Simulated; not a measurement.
# Cr2Ti2As2, LDA with spin-orbit coupling: a self-consistent calculation at fixed positions

Program: an electronic-structure code (development build), plane waves with its own PAW datasets. The cell is a known structure type with other elements put in, at an estimated volume. It was generated, and needn't be a real material.

## Input

Lengths are in Å, energies in eV and positions fractional. Keys for the starting density, mixing and convergence are left out.

```yaml
crystal:
  lattice:
    - [0.0, 3.67366237, 0.0]
    - [3.67366237, 0.0, 0.0]
    - [1.83683119, 1.83683119, -7.16852378]
  atoms:
    - { symbol: Cr, position: [0.32097, 0.32097, 0.35806], spin: 3, spin_axis: [0.24091, 0.24091, -0.94017] }
    - { symbol: Cr, position: [0.67903, 0.67903, 0.64194], spin: 3, spin_axis: [0.24091, 0.24091, -0.94017] }
    - { symbol: Ti, position: [0.5, 0.0, 0.0], spin: 1, spin_axis: [0.24091, 0.24091, -0.94017] }
    - { symbol: Ti, position: [0.0, 0.5, 0.0], spin: 1, spin_axis: [0.24091, 0.24091, -0.94017] }
    - { symbol: As, position: [0.13029, 0.13029, 0.73942] }
    - { symbol: As, position: [0.86971, 0.86971, 0.26058] }
kpoints:
  mp_grid: { grid: [5, 5, 3], shift: [0.5, 0.5, 0.5] }
magnetization:
  noncollinear: true
  spin_orbit: true
scf:
  occupations: { method: fermi_dirac, width: 0.0475 }
hamiltonian:
  pseudopotentials: { kind: paw_fr }
  xc: lda
basis:
  ecutwfc: 420
```

## Result

- Free energy: -21095.3863 eV per cell, -3515.8977 eV per atom (its zero depends on the PAW datasets)
- Energy extrapolated to zero smearing: -21095.3724 eV per cell
- Valence electrons: 82
- k-points at the start of the run: 24
- Spin: spinor wavefunctions
- Total spin moment of the cell: about (1.1, 1.1, -4.4) μB

Electrons near each atom are the smooth valence density's integral over a sphere (radii in Å: Cr 1.40, Ti 1.40, As 1.40). The spheres may overlap, only waves up to 11 Å⁻¹ are summed, and the values aren't ionic charges. The spin moments are the program's own, under a smooth weight round each atom that overlaps its neighbours', so an atom can show some of a neighbour's spin and they needn't add up to the total.

| Atom | Electrons | Spin moment (x, y, z), μB |
|---|---|---|
| Cr 1 | 13.07 | 0.56, 0.56, -2.17 |
| Cr 2 | 13.07 | 0.56, 0.56, -2.17 |
| Ti 3 | 11.30 | -0.05, -0.05, 0.18 |
| Ti 4 | 11.30 | -0.05, -0.05, 0.18 |
| As 5 | 14.37 | -0.01, -0.01, 0.03 |
| As 6 | 14.37 | -0.01, -0.01, 0.03 |

Long-wave Fourier components of the smooth valence density, as its integral over the cell times exp(-iG·r), in electrons:

| h k l | d, Å | Re | Im |
|---|---|---|---|
| 0 0 1 | 7.168 | 3.68 | 0.00 |
| 0 0 2 | 3.584 | -9.82 | 0.00 |
| 0 1 1 | 3.559 | 6.19 | 0.00 |
| 1 0 1 | 3.559 | 6.19 | 0.00 |
| 0 1 0 | 3.559 | 6.19 | 0.00 |
| 1 0 0 | 3.559 | 6.19 | 0.00 |
| 0 1 2 | 2.913 | 2.59 | 0.00 |
| 1 0 2 | 2.913 | 2.59 | 0.00 |
| 0 1 -1 | 2.913 | 2.59 | 0.00 |
| 1 0 -1 | 2.913 | 2.59 | 0.00 |
| 1 1 1 | 2.598 | 22.2 | 0.00 |
| 1 -1 0 | 2.598 | 22.2 | 0.00 |
| 1 1 2 | 2.442 | -23.2 | 0.00 |
| 1 -1 1 | 2.442 | -23.2 | 0.00 |

A later search on this cell and these settings reached a state 2.7 meV per atom lower, so the state above isn't the ground state.
